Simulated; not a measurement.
# Cd2Ni6N2, PBE: a self-consistent calculation at fixed positions

Program: an electronic-structure code (development build), plane waves with its own PAW datasets. The cell is strained, with displaced atoms. It was generated, and needn't be a real material.

## Input

Lengths are in Å, energies in eV and positions fractional. Keys for the starting density, mixing and convergence are left out.

```yaml
crystal:
  lattice:
    - [3.704237, -0.04193, -3.991092]
    - [-0.044568, 3.751499, -0.002639]
    - [3.672544, -0.047207, 3.959399]
  atoms:
    - { symbol: Cd, position: [4.7e-05, 0.010858, 0.985927] }
    - { symbol: Cd, position: [0.509014, 0.998004, 0.501471] }
    - { symbol: Ni, position: [0.25245, 0.507585, 0.747128] }
    - { symbol: Ni, position: [0.752135, 0.480913, 0.2576] }
    - { symbol: Ni, position: [0.006065, 0.991642, 0.50371] }
    - { symbol: Ni, position: [0.491625, 0.983877, 0.996995] }
    - { symbol: Ni, position: [0.252324, 0.486061, 0.243223] }
    - { symbol: Ni, position: [0.749975, 0.497972, 0.748804] }
    - { symbol: "N", position: [0.008079, 0.492203, 0.496399] }
    - { symbol: "N", position: [0.50823, 0.514571, 0.999536] }
kpoints:
  mp_grid: { grid: [4, 5, 4], shift: [0.0, 0.5, 0.0] }
magnetization:
  spin_polarized: false
scf:
  occupations: { method: fermi_dirac }
  lower_state_search: "off"
hamiltonian:
  pseudopotentials: { kind: paw }
  xc: pbe
basis:
  ecutwfc: 420
```

## Result

- Free energy: -52315.3961 eV per cell, -5231.5396 eV per atom (its zero depends on the PAW datasets)
- Energy extrapolated to zero smearing: -52315.2865 eV per cell
- Valence electrons: 158
- k-points at the start of the run: 42
- Spin: not polarised

Electrons near each atom are the smooth valence density's integral over a sphere (radii in Å: Cd 1.40, Ni 1.38, N 1.02). The spheres may overlap, only waves up to 11 Å⁻¹ are summed, and the values aren't ionic charges.

| Atom | Electrons |
|---|---|
| Cd 1 | 19.04 |
| Cd 2 | 19.06 |
| Ni 3 | 18.46 |
| Ni 4 | 18.44 |
| Ni 5 | 18.35 |
| Ni 6 | 18.39 |
| Ni 7 | 18.00 |
| Ni 8 | 18.02 |
| N 9 | 5.15 |
| N 10 | 5.15 |

Long-wave Fourier components of the smooth valence density, as its integral over the cell times exp(-iG·r), in electrons:

| h k l | d, Å | Re | Im |
|---|---|---|---|
| 1 0 0 | 5.429 | -0.23 | -0.50 |
| 0 0 1 | 5.385 | -0.57 | 2.34 |
| 1 0 -1 | 3.975 | -6.83 | -2.93 |
| 0 1 0 | 3.751 | -6.75 | -0.96 |
| 1 0 1 | 3.688 | -6.87 | -0.92 |
| 1 -1 0 | 3.110 | -1.07 | 1.83 |
| 0 1 -1 | 3.105 | 3.62 | -1.76 |
| 1 1 0 | 3.062 | 1.62 | -2.73 |
| 0 1 1 | 3.051 | -3.01 | 1.89 |
| 1 1 -1 | 2.730 | 4.89 | -4.73 |
| 1 -1 -1 | 2.726 | 5.23 | 1.70 |
| 2 0 0 | 2.715 | 4.89 | -0.57 |
| 0 0 2 | 2.692 | 4.89 | 1.47 |
| 1 -1 1 | 2.662 | 5.00 | 3.54 |

This state isn't known to be the ground state.
